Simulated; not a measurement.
# I2H2O2, r2SCAN: a self-consistent calculation at fixed positions

Program: an electronic-structure code (development build), plane waves with its own PAW datasets. The cell is a known structure type with other elements put in, at an estimated volume, with no exact symmetry. It was generated, and needn't be a real material.

## Input

Lengths are in Å, energies in eV and positions fractional. Keys for the starting density, mixing and convergence are left out.

```yaml
crystal:
  lattice:
    - [3.70009618, 0.00916416, 0.03127521]
    - [0.00916416, 3.68195857, -0.03965827]
    - [0.07176733, -0.09100354, 8.47577507]
  atoms:
    - { symbol: I, position: [0.212097, 0.206374, 0.63554] }
    - { symbol: I, position: [0.757192, 0.725123, 0.33373] }
    - { symbol: H, position: [0.259718, 0.287132, 0.237278] }
    - { symbol: H, position: [0.796109, 0.735236, 0.782907] }
    - { symbol: O, position: [0.792333, 0.267787, 0.973087] }
    - { symbol: O, position: [0.283295, 0.733027, 0.007696] }
kpoints:
  mp_grid: { grid: [5, 5, 2], shift: [0.5, 0.0, 0.0] }
magnetization:
  spin_polarized: false
scf:
  occupations: { method: cold, width: 0.2782 }
  lower_state_search: "off"
hamiltonian:
  pseudopotentials: { kind: paw }
  xc: r2scan
basis:
  ecutwfc: 500
```

## Result

- Free energy: -16208.3803 eV per cell, -2701.3967 eV per atom (its zero depends on the PAW datasets)
- Energy extrapolated to zero smearing: -16208.3856 eV per cell
- Valence electrons: 48
- k-points at the start of the run: 26
- Spin: not polarised

Electrons near each atom are the smooth valence density's integral over a sphere (radii in Å: I 1.40, H 0.66, O 0.95). The spheres may overlap, only waves up to 11 Å⁻¹ are summed, and the values aren't ionic charges.

| Atom | Electrons |
|---|---|
| I 1 | 14.85 |
| I 2 | 14.84 |
| H 3 | 0.37 |
| H 4 | 0.33 |
| O 5 | 5.09 |
| O 6 | 5.09 |

Long-wave Fourier components of the smooth valence density, as its integral over the cell times exp(-iG·r), in electrons:

| h k l | d, Å | Re | Im |
|---|---|---|---|
| 0 0 1 | 8.473 | -6.37 | -1.08 |
| 0 0 2 | 4.237 | 0.73 | -0.20 |
| 1 0 0 | 3.700 | 3.71 | 0.19 |
| 0 1 0 | 3.681 | 0.08 | 0.25 |
| 1 0 1 | 3.412 | 13.9 | 3.44 |
| 0 1 -1 | 3.403 | -19.5 | -2.14 |
| 1 0 -1 | 3.370 | -17.2 | -0.53 |
| 0 1 1 | 3.350 | 15.1 | 5.41 |
| 0 0 3 | 2.825 | 24.6 | 6.67 |
| 1 0 2 | 2.811 | -19.6 | -5.03 |
| 0 1 -2 | 2.809 | 15.3 | 0.80 |
| 1 0 -2 | 2.764 | 18.5 | -2.22 |
| 0 1 2 | 2.750 | -15.6 | -7.00 |
| 1 1 0 | 2.616 | -9.80 | -6.89 |

This state isn't known to be the ground state.
